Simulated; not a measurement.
# HSiGaCa, r2SCAN with spin-orbit coupling: a self-consistent calculation at fixed positions

Program: an electronic-structure code (development build), plane waves with its own PAW datasets. The cell is strained, with displaced atoms. It was generated, and needn't be a real material.

## Input

Lengths are in Å, energies in eV and positions fractional. Keys for the starting density, mixing and convergence are left out.

```yaml
crystal:
  lattice:
    - [3.934727, -0.00869, 0.004997]
    - [-1.974889, 3.470945, 0.015453]
    - [0.005817, 0.024132, 4.612669]
  atoms:
    - { symbol: H, position: [0.66791, 0.350316, 0.933001] }
    - { symbol: Si, position: [0.322545, 0.666382, 0.431874] }
    - { symbol: Ga, position: [0.661351, 0.341794, 0.56005] }
    - { symbol: Ca, position: [0.999251, 0.992951, 0.005183] }
kpoints:
  mp_grid: { grid: [5, 5, 4], shift: [0.5, 0.5, 0.0] }
magnetization:
  noncollinear: true
  spin_orbit: true
scf:
  occupations: { method: fermi_dirac, width: 0.0817 }
hamiltonian:
  pseudopotentials: { kind: paw_fr }
  xc: r2scan
basis:
  ecutwfc: 500
```

## Result

- Free energy: -6265.4495 eV per cell, -1566.3624 eV per atom (its zero depends on the PAW datasets)
- Energy extrapolated to zero smearing: -6265.4494 eV per cell
- Valence electrons: 28
- k-points at the start of the run: 51
- Spin: spinor wavefunctions, with every site's spin moment under 0.01 μB

Electrons near each atom are the smooth valence density's integral over a sphere (radii in Å: H 0.66, Si 1.40, Ga 1.40, Ca 1.40). The spheres may overlap, only waves up to 11 Å⁻¹ are summed, and the values aren't ionic charges.

| Atom | Electrons |
|---|---|
| H 1 | 0.70 |
| Si 2 | 3.54 |
| Ga 3 | 12.48 |
| Ca 4 | 8.48 |

Long-wave Fourier components of the smooth valence density, as its integral over the cell times exp(-iG·r), in electrons:

| h k l | d, Å | Re | Im |
|---|---|---|---|
| 0 0 1 | 4.612 | -4.11 | 3.11 |
| 0 1 0 | 3.466 | -0.42 | -7.14 |
| 1 -1 0 | 3.429 | 0.83 | -8.46 |
| 1 0 0 | 3.416 | -0.08 | 7.53 |
| 0 1 1 | 2.785 | 13.0 | 3.96 |
| 0 1 -1 | 2.757 | 6.36 | 7.74 |
| 1 -1 -1 | 2.755 | 5.31 | 7.33 |
| 1 0 1 | 2.755 | 6.18 | -7.44 |
| 1 -1 1 | 2.748 | 12.2 | 4.49 |
| 1 0 -1 | 2.735 | 12.7 | -3.78 |
| 0 0 2 | 2.306 | 10.6 | -4.94 |
| 1 -2 0 | 1.996 | 10.8 | 0.76 |
| 1 1 0 | 1.989 | 10.8 | -0.02 |
| 2 -1 0 | 1.967 | 10.7 | 0.73 |

This state isn't known to be the ground state.
